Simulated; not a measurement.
# Nb4Ir4Ge4, r2SCAN: a self-consistent calculation at fixed positions

Program: an electronic-structure code (development build), plane waves with its own PAW datasets. The cell is disordered. It was generated, and needn't be a real material.

## Input

Lengths are in Å, energies in eV and positions fractional. Keys for the starting density, mixing and convergence are left out.

```yaml
crystal:
  lattice:
    - [6.156907, 1.045862, -1.688885]
    - [-0.235649, 5.501267, -0.095584]
    - [0.967816, -1.095192, 5.535676]
  atoms:
    - { symbol: Nb, position: [0.519084, 0.428444, 0.988936] }
    - { symbol: Nb, position: [0.57583, 0.525993, 0.497074] }
    - { symbol: Nb, position: [0.180181, 0.204529, 0.089083] }
    - { symbol: Nb, position: [0.828574, 0.152952, 0.700495] }
    - { symbol: Ir, position: [0.299498, 0.789948, 0.783668] }
    - { symbol: Ir, position: [0.130433, 0.909928, 0.392883] }
    - { symbol: Ir, position: [0.223688, 0.351999, 0.567354] }
    - { symbol: Ir, position: [0.001908, 0.592423, 0.896743] }
    - { symbol: Ge, position: [0.823854, 0.215456, 0.239646] }
    - { symbol: Ge, position: [0.847677, 0.647509, 0.269872] }
    - { symbol: Ge, position: [0.55594, 0.95859, 0.343746] }
    - { symbol: Ge, position: [0.625963, 0.955135, 0.957069] }
kpoints:
  mp_grid: { grid: [3, 4, 3], shift: [0.0, 0.0, 0.0] }
magnetization:
  spin_polarized: false
scf:
  occupations: { method: tetrahedron }
  lower_state_search: "off"
hamiltonian:
  pseudopotentials: { kind: paw }
  xc: r2scan
basis:
  ecutwfc: 500
```

## Result

- Free energy: -83256.4645 eV per cell, -6938.0387 eV per atom (its zero depends on the PAW datasets)
- Valence electrons: 176
- k-points at the start of the run: 19
- Spin: not polarised

Electrons near each atom are the smooth valence density's integral over a sphere (radii in Å: Nb 1.40, Ir 1.40, Ge 1.40). The spheres may overlap, only waves up to 11 Å⁻¹ are summed, and the values aren't ionic charges.

| Atom | Electrons |
|---|---|
| Nb 1 | 11.55 |
| Nb 2 | 11.58 |
| Nb 3 | 11.50 |
| Nb 4 | 11.46 |
| Ir 5 | 16.37 |
| Ir 6 | 16.18 |
| Ir 7 | 16.20 |
| Ir 8 | 16.11 |
| Ge 9 | 13.77 |
| Ge 10 | 13.63 |
| Ge 11 | 13.37 |
| Ge 12 | 13.65 |

Long-wave Fourier components of the smooth valence density, as the integral over the cell of the density times exp(-iG·r), in electrons:

| h k l | d, Å | Re | Im |
|---|---|---|---|
| 1 0 0 | 6.387 | 4.37 | 0.98 |
| 0 0 1 | 5.564 | 0.05 | -6.71 |
| 0 1 0 | 5.350 | 3.17 | 0.86 |
| 1 0 -1 | 4.417 | -20.6 | 12.9 |
| 1 1 0 | 4.324 | -1.93 | -1.06 |
| 0 1 -1 | 4.319 | 3.03 | 13.3 |
| 1 0 1 | 4.005 | 18.8 | 4.69 |
| 1 -1 0 | 3.910 | -11.2 | 4.97 |
| 1 1 -1 | 3.875 | -3.39 | -2.23 |
| 0 1 1 | 3.517 | -7.08 | -9.46 |
| 1 -1 1 | 3.340 | -26.0 | -10.1 |
| 2 0 0 | 3.194 | -7.96 | -14.3 |
| 1 1 1 | 3.087 | -19.3 | 16.5 |
| 1 -1 -1 | 3.074 | 0.46 | 11.0 |

This state isn't known to be the ground state.
